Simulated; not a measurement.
# IrMgSb, r2SCAN: a self-consistent calculation at fixed positions

Program: an electronic-structure code (development build), plane waves with its own PAW datasets. The cell is a known structure type with other elements put in, then strained and with its atoms displaced. It was generated, and needn't be a real material.

## Input

Lengths are in Å, energies in eV and positions fractional. Keys for the starting density, mixing and convergence are left out.

```yaml
crystal:
  lattice:
    - [-0.049789, 3.217231, 3.227413]
    - [3.265172, -0.039486, 3.217111]
    - [3.27429, 3.216047, -0.048605]
  atoms:
    - { symbol: Ir, position: [0.331401, 0.274714, 0.194703] }
    - { symbol: Mg, position: [0.498863, 0.478455, 0.540723] }
    - { symbol: Sb, position: [0.072151, 0.064752, 0.932151] }
kpoints:
  mp_grid: { grid: [5, 5, 5], shift: [0.0, 0.0, 0.0] }
magnetization:
  spin_polarized: false
scf:
  occupations: { method: fermi_dirac }
  lower_state_search: "off"
hamiltonian:
  pseudopotentials: { kind: paw }
  xc: r2scan
basis:
  ecutwfc: 500
```

## Result

- Free energy: -20374.6948 eV per cell, -6791.5649 eV per atom (its zero depends on the PAW datasets)
- Energy extrapolated to zero smearing: -20374.6554 eV per cell
- Valence electrons: 42
- k-points at the start of the run: 63
- Spin: not polarised

Electrons near each atom are the smooth valence density's integral over a sphere (radii in Å: Ir 1.40, Mg 1.40, Sb 1.40). The spheres may overlap, only waves up to 11 Å⁻¹ are summed, and the values aren't ionic charges.

| Atom | Electrons |
|---|---|
| Ir 1 | 15.99 |
| Mg 2 | 9.06 |
| Sb 3 | 13.07 |

Long-wave Fourier components of the smooth valence density, as its integral over the cell times exp(-iG·r), in electrons:

| h k l | d, Å | Re | Im |
|---|---|---|---|
| 1 0 0 | 3.786 | -4.35 | -15.2 |
| 0 0 1 | 3.785 | 6.17 | -5.05 |
| 0 1 0 | 3.771 | 0.00 | -17.1 |
| 1 1 1 | 3.710 | 5.45 | 7.87 |
| 0 1 1 | 3.294 | 6.09 | -2.81 |
| 1 1 0 | 3.246 | 4.89 | 0.65 |
| 1 0 1 | 3.236 | 5.84 | -0.31 |
| 1 0 -1 | 2.333 | 15.2 | -9.20 |
| 1 -1 0 | 2.323 | 20.0 | -3.67 |
| 0 1 -1 | 2.306 | 16.6 | -6.14 |
| 1 1 2 | 2.294 | 19.6 | -2.06 |
| 1 2 1 | 2.291 | 17.1 | -8.18 |
| 2 1 1 | 2.278 | 15.2 | -11.1 |
| 1 -1 -1 | 1.995 | 3.13 | 0.84 |

This state isn't known to be the ground state.
